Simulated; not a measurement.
# S4Nb2Sn2, PBE with spin-orbit coupling: a self-consistent calculation at fixed positions

Program: an electronic-structure code (development build), plane waves with its own PAW datasets. The cell is strained, with displaced atoms. It was generated, and needn't be a real material.

## Input

Lengths are in Å, energies in eV and positions fractional. Keys for the starting density, mixing and convergence are left out.

```yaml
crystal:
  lattice:
    - [3.432247, -0.007494, 0.051771]
    - [-1.722614, 2.89481, 0.049164]
    - [0.270538, 0.452854, 17.205416]
  atoms:
    - { symbol: S, position: [0.008187, 0.974548, 0.167954] }
    - { symbol: S, position: [0.005764, 0.984287, 0.657823] }
    - { symbol: S, position: [0.058485, 0.043063, 0.338433] }
    - { symbol: S, position: [0.016359, 0.98395, 0.832232] }
    - { symbol: Nb, position: [0.368046, 0.67908, 0.25193], spin: 1, spin_axis: [0.99988, -0.00218, 0.01508] }
    - { symbol: Nb, position: [0.659144, 0.354768, 0.752807], spin: 1, spin_axis: [0.99988, -0.00218, 0.01508] }
    - { symbol: Sn, position: [0.036911, 0.036758, 0.000696] }
    - { symbol: Sn, position: [0.959596, 0.967625, 0.507648] }
kpoints:
  mp_grid: { grid: [6, 6, 1], shift: [0.5, 0.5, 0.5] }
magnetization:
  noncollinear: true
  spin_orbit: true
scf:
  occupations: { method: fermi_dirac }
hamiltonian:
  pseudopotentials: { kind: paw_fr }
  xc: pbe
basis:
  ecutwfc: 420
```

## Result

The moments were held by a constraint that the input above leaves out: spin_locking {"lock_directions": true}.

- Free energy: -24773.6264 eV per cell, -3096.7033 eV per atom (its zero depends on the PAW datasets)
- Energy extrapolated to zero smearing: -24773.5799 eV per cell
- Valence electrons: 78
- k-points at the start of the run: 36
- Spin: spinor wavefunctions, with every site's spin moment under 0.01 μB

Electrons near each atom are the smooth valence density's integral over a sphere (radii in Å: S 1.32, Nb 1.40, Sn 1.40). The spheres may overlap, only waves up to 11 Å⁻¹ are summed, and the values aren't ionic charges.

| Atom | Electrons |
|---|---|
| S 1 | 5.57 |
| S 2 | 5.48 |
| S 3 | 5.54 |
| S 4 | 5.65 |
| Nb 5 | 11.65 |
| Nb 6 | 11.62 |
| Sn 7 | 12.05 |
| Sn 8 | 12.10 |

Long-wave Fourier components of the smooth valence density, as the integral over the cell of the density times exp(-iG·r), in electrons:

| h k l | d, Å | Re | Im |
|---|---|---|---|
| 0 0 1 | 17.182 | -0.43 | 0.52 |
| 0 0 2 | 8.591 | -8.16 | -0.73 |
| 0 0 3 | 5.727 | -0.13 | 1.88 |
| 0 0 4 | 4.295 | 29.9 | -3.47 |
| 0 0 5 | 3.436 | 1.97 | 1.80 |
| 1 -1 0 | 2.957 | 21.3 | -1.36 |
| 1 0 0 | 2.942 | 17.3 | -0.54 |
| 1 0 1 | 2.926 | -11.2 | -1.98 |
| 1 -1 -1 | 2.914 | -12.6 | -1.34 |
| 1 -1 1 | 2.914 | 12.1 | -0.24 |
| 0 1 0 | 2.888 | 18.1 | 0.76 |
| 1 0 -1 | 2.875 | 10.7 | -4.54 |
| 0 1 1 | 2.873 | 9.93 | -3.76 |
| 0 0 6 | 2.864 | 12.2 | -0.93 |
